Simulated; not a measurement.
# Sr6As8, r2SCAN: a self-consistent calculation at fixed positions

Program: an electronic-structure code (development build), plane waves with its own PAW datasets. The cell is a crystal's, with a point defect. It was generated, and needn't be a real material.

## Input

Lengths are in Å, energies in eV and positions fractional. Keys for the starting density, mixing and convergence are left out.

```yaml
crystal:
  lattice:
    - [-7.683119, 0.152729, 3.236191]
    - [-0.201432, 0.066415, 5.971669]
    - [-0.244802, 9.292525, 3.085346]
  atoms:
    - { symbol: Sr, position: [0.814954, 0.874464, 0.969409] }
    - { symbol: As, position: [0.160173, 0.669019, 0.037908] }
    - { symbol: As, position: [0.688373, 0.935005, 0.486074] }
    - { symbol: As, position: [0.332812, 0.091922, 0.492871] }
    - { symbol: As, position: [0.347614, 0.390972, 0.861851] }
    - { symbol: As, position: [0.691988, 0.580761, 0.15106] }
    - { symbol: As, position: [0.173278, 0.964983, 0.346338] }
    - { symbol: As, position: [0.885273, 0.448018, 0.621582] }
    - { symbol: Sr, position: [0.963882, 0.25379, 0.039159] }
    - { symbol: As, position: [0.531147, 0.473745, 0.512008] }
    - { symbol: Sr, position: [0.49644, 0.142127, 0.159605] }
    - { symbol: Sr, position: [0.485466, 0.83968, 0.861479] }
    - { symbol: Sr, position: [0.989461, 0.868255, 0.680234] }
    - { symbol: Sr, position: [0.976582, 0.550457, 0.348965] }
kpoints:
  mp_grid: { grid: [3, 4, 2], shift: [0.5, 0.5, 0.0] }
magnetization:
  spin_polarized: false
scf:
  occupations: { method: gaussian, width: 0.0207 }
  lower_state_search: "off"
hamiltonian:
  pseudopotentials: { kind: paw }
  xc: r2scan
basis:
  ecutwfc: 500
```

## Result

- Free energy: -60251.4553 eV per cell, -4303.6754 eV per atom (its zero depends on the PAW datasets)
- Energy extrapolated to zero smearing: -60251.4542 eV per cell
- Valence electrons: 180
- k-points at the start of the run: 12
- Spin: not polarised

Electrons near each atom are the smooth valence density's integral over a sphere (radii in Å: Sr 1.40, As 1.40). The spheres may overlap, only waves up to 11 Å⁻¹ are summed, and the values aren't ionic charges.

| Atom | Electrons |
|---|---|
| Sr 1 | 8.45 |
| As 2 | 14.14 |
| As 3 | 13.87 |
| As 4 | 13.84 |
| As 5 | 13.97 |
| As 6 | 14.34 |
| As 7 | 13.94 |
| As 8 | 14.04 |
| Sr 9 | 8.14 |
| As 10 | 13.46 |
| Sr 11 | 8.06 |
| Sr 12 | 8.02 |
| Sr 13 | 8.03 |
| Sr 14 | 8.17 |

Long-wave Fourier components of the smooth valence density, as the integral over the cell of the density times exp(-iG·r), in electrons:

| h k l | d, Å | Re | Im |
|---|---|---|---|
| 0 0 1 | 9.254 | -10.6 | -7.26 |
| 1 0 0 | 7.567 | -2.83 | 0.64 |
| 1 0 1 | 5.947 | 6.84 | -8.46 |
| 1 0 -1 | 5.773 | 6.02 | -4.54 |
| 1 1 1 | 5.474 | -6.80 | 19.5 |
| 1 1 0 | 5.380 | -14.7 | -1.40 |
| 0 1 1 | 5.217 | -11.3 | 2.28 |
| 0 1 0 | 5.195 | -6.39 | 10.2 |
| 0 0 2 | 4.627 | 39.8 | -3.71 |
| 1 1 2 | 4.242 | -17.8 | 9.91 |
| 1 1 -1 | 4.115 | 22.0 | 17.0 |
| 0 1 2 | 4.090 | 4.05 | 23.3 |
| 0 1 -1 | 4.059 | -20.6 | 18.0 |
| 1 0 2 | 4.002 | 21.3 | -8.15 |

This state isn't known to be the ground state.
